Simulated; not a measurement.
# Ca4Si6Ag2, PBE: a self-consistent calculation at fixed positions

Program: an electronic-structure code (development build), plane waves with its own PAW datasets. The cell is a slab in vacuum. It was generated, and needn't be a real material.

## Input

Lengths are in Å, energies in eV and positions fractional. Keys for the starting density, mixing and convergence are left out.

```yaml
crystal:
  lattice:
    - [5.848615, 0.0, 0.0]
    - [-2.781369, -7.918095, 0.0]
    - [0.0, 0.0, 16.527589]
  atoms:
    - { symbol: Ca, position: [0.376834, 0.24631, 0.257554] }
    - { symbol: Ca, position: [0.817172, 0.08451, 0.085278] }
    - { symbol: Ca, position: [0.383237, 0.74025, 0.257521] }
    - { symbol: Ca, position: [0.796043, 0.57947, 0.081454] }
    - { symbol: Si, position: [0.232327, 0.95228, 0.115529] }
    - { symbol: Si, position: [0.95823, 0.386468, 0.228771] }
    - { symbol: Si, position: [0.353508, 0.228088, 0.064667] }
    - { symbol: Si, position: [0.832068, 0.110774, 0.287389] }
    - { symbol: Si, position: [0.955838, 0.883292, 0.228575] }
    - { symbol: Si, position: [0.218793, 0.439233, 0.122849] }
    - { symbol: Ag, position: [0.349733, 0.712841, 0.0588] }
    - { symbol: Ag, position: [0.808543, 0.601519, 0.286358] }
kpoints:
  mp_grid: { grid: [3, 3, 1], shift: [0.0, 0.0, 0.0] }
magnetization:
  spin_polarized: false
scf:
  occupations: { method: fermi_dirac }
  lower_state_search: "off"
hamiltonian:
  pseudopotentials: { kind: paw }
  xc: pbe
basis:
  ecutwfc: 420
```

## Result

- Free energy: -26263.6757 eV per cell, -2188.6396 eV per atom (its zero depends on the PAW datasets)
- Energy extrapolated to zero smearing: -26263.5543 eV per cell
- Valence electrons: 102
- k-points at the start of the run: 5
- Spin: not polarised

Electrons near each atom are the smooth valence density's integral over a sphere (radii in Å: Ca 1.40, Si 1.40, Ag 1.40). The spheres may overlap, only waves up to 11 Å⁻¹ are summed, and the values aren't ionic charges.

| Atom | Electrons |
|---|---|
| Ca 1 | 8.42 |
| Ca 2 | 8.40 |
| Ca 3 | 8.37 |
| Ca 4 | 8.36 |
| Si 5 | 3.38 |
| Si 6 | 3.48 |
| Si 7 | 3.29 |
| Si 8 | 3.18 |
| Si 9 | 3.37 |
| Si 10 | 3.54 |
| Ag 11 | 18.15 |
| Ag 12 | 18.17 |

Long-wave Fourier components of the smooth valence density, as its integral over the cell times exp(-iG·r), in electrons:

| h k l | d, Å | Re | Im |
|---|---|---|---|
| 0 0 1 | 16.528 | 38.4 | -72.3 |
| 0 0 2 | 8.264 | -18.7 | -27.7 |
| 0 1 0 | 7.918 | -15.7 | 21.8 |
| 0 1 1 | 7.141 | 11.8 | 23.6 |
| 0 1 -1 | 7.141 | -13.4 | -2.14 |
| 0 1 2 | 5.717 | 12.7 | 0.12 |
| 0 1 -2 | 5.717 | 2.89 | 5.53 |
| 1 0 0 | 5.518 | -3.89 | 2.15 |
| 0 0 3 | 5.509 | 17.0 | -1.85 |
| 1 -1 0 | 5.454 | -3.63 | -2.12 |
| 1 0 1 | 5.234 | 0.35 | -9.28 |
| 1 0 -1 | 5.234 | -12.0 | -9.20 |
| 1 -1 1 | 5.179 | -16.8 | 11.1 |
| 1 -1 -1 | 5.179 | -0.07 | 14.2 |

This state isn't known to be the ground state.
